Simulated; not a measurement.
# O6DyBa2Re, a composed functional: a self-consistent calculation at fixed positions

Program: an electronic-structure code (development build), plane waves with its own PAW datasets. The cell is a known structure type with other elements put in, at an estimated volume. It was generated, and needn't be a real material.

## Input

Lengths are in Å, energies in eV and positions fractional. Keys for the starting density, mixing and convergence are left out.

```yaml
crystal:
  lattice:
    - [0.0, 4.26407529, 4.26407529]
    - [4.26407529, 0.0, 4.26407529]
    - [4.26407529, 4.26407529, 0.0]
  atoms:
    - { symbol: O, position: [0.75, 0.25, 0.25] }
    - { symbol: O, position: [0.25, 0.75, 0.25] }
    - { symbol: O, position: [0.25, 0.75, 0.75] }
    - { symbol: O, position: [0.75, 0.25, 0.75] }
    - { symbol: O, position: [0.25, 0.25, 0.75] }
    - { symbol: O, position: [0.75, 0.75, 0.25] }
    - { symbol: Dy, position: [0.5, 0.5, 0.5] }
    - { symbol: Ba, position: [0.25, 0.25, 0.25] }
    - { symbol: Ba, position: [0.75, 0.75, 0.75] }
    - { symbol: Re, position: [0.0, 0.0, 0.0] }
kpoints:
  mp_grid: { grid: [4, 4, 4], shift: [0.0, 0.0, 0.0] }
magnetization:
  spin_polarized: false
scf:
  occupations: { method: gaussian, width: 0.0365 }
  lower_state_search: "off"
hamiltonian:
  pseudopotentials: { kind: paw }
  xc: { exchange: { pbe: 0.41, slater: 0.59 }, correlation: pbe }
basis:
  ecutwfc: 420
```

## Result

- Free energy: -36058.5498 eV per cell, -3605.8550 eV per atom (its zero depends on the PAW datasets)
- Energy extrapolated to zero smearing: -36058.5241 eV per cell
- Valence electrons: 91
- k-points at the start of the run: 8
- Spin: not polarised

Electrons near each atom are the smooth valence density's integral over a sphere (radii in Å: O 0.95, Dy 1.40, Ba 1.40, Re 1.40). The spheres may overlap, only waves up to 11 Å⁻¹ are summed, and the values aren't ionic charges.

| Atom | Electrons |
|---|---|
| O 1 | 5.58 |
| O 2 | 5.58 |
| O 3 | 5.58 |
| O 4 | 5.58 |
| O 5 | 5.58 |
| O 6 | 5.58 |
| Dy 7 | 18.51 |
| Ba 8 | 7.32 |
| Ba 9 | 7.32 |
| Re 10 | 13.46 |

Long-wave Fourier components of the smooth valence density, as its integral over the cell times exp(-iG·r), in electrons:

| h k l | d, Å | Re | Im |
|---|---|---|---|
| 0 0 1 | 4.924 | -4.84 | 0.00 |
| 0 1 0 | 4.924 | -4.84 | 0.00 |
| 1 0 0 | 4.924 | -4.84 | 0.00 |
| 1 1 1 | 4.924 | -4.84 | 0.00 |
| 0 1 1 | 4.264 | 25.5 | 0.00 |
| 1 0 1 | 4.264 | 25.5 | 0.00 |
| 1 1 0 | 4.264 | 25.5 | 0.00 |
| 0 1 -1 | 3.015 | 18.6 | 0.00 |
| 1 0 -1 | 3.015 | 18.6 | 0.00 |
| 1 1 2 | 3.015 | 18.6 | 0.00 |
| 1 2 1 | 3.015 | 18.6 | 0.00 |
| 1 -1 0 | 3.015 | 18.6 | 0.00 |
| 2 1 1 | 3.015 | 18.6 | 0.00 |
| 0 1 2 | 2.571 | -4.46 | 0.00 |

This state isn't known to be the ground state.
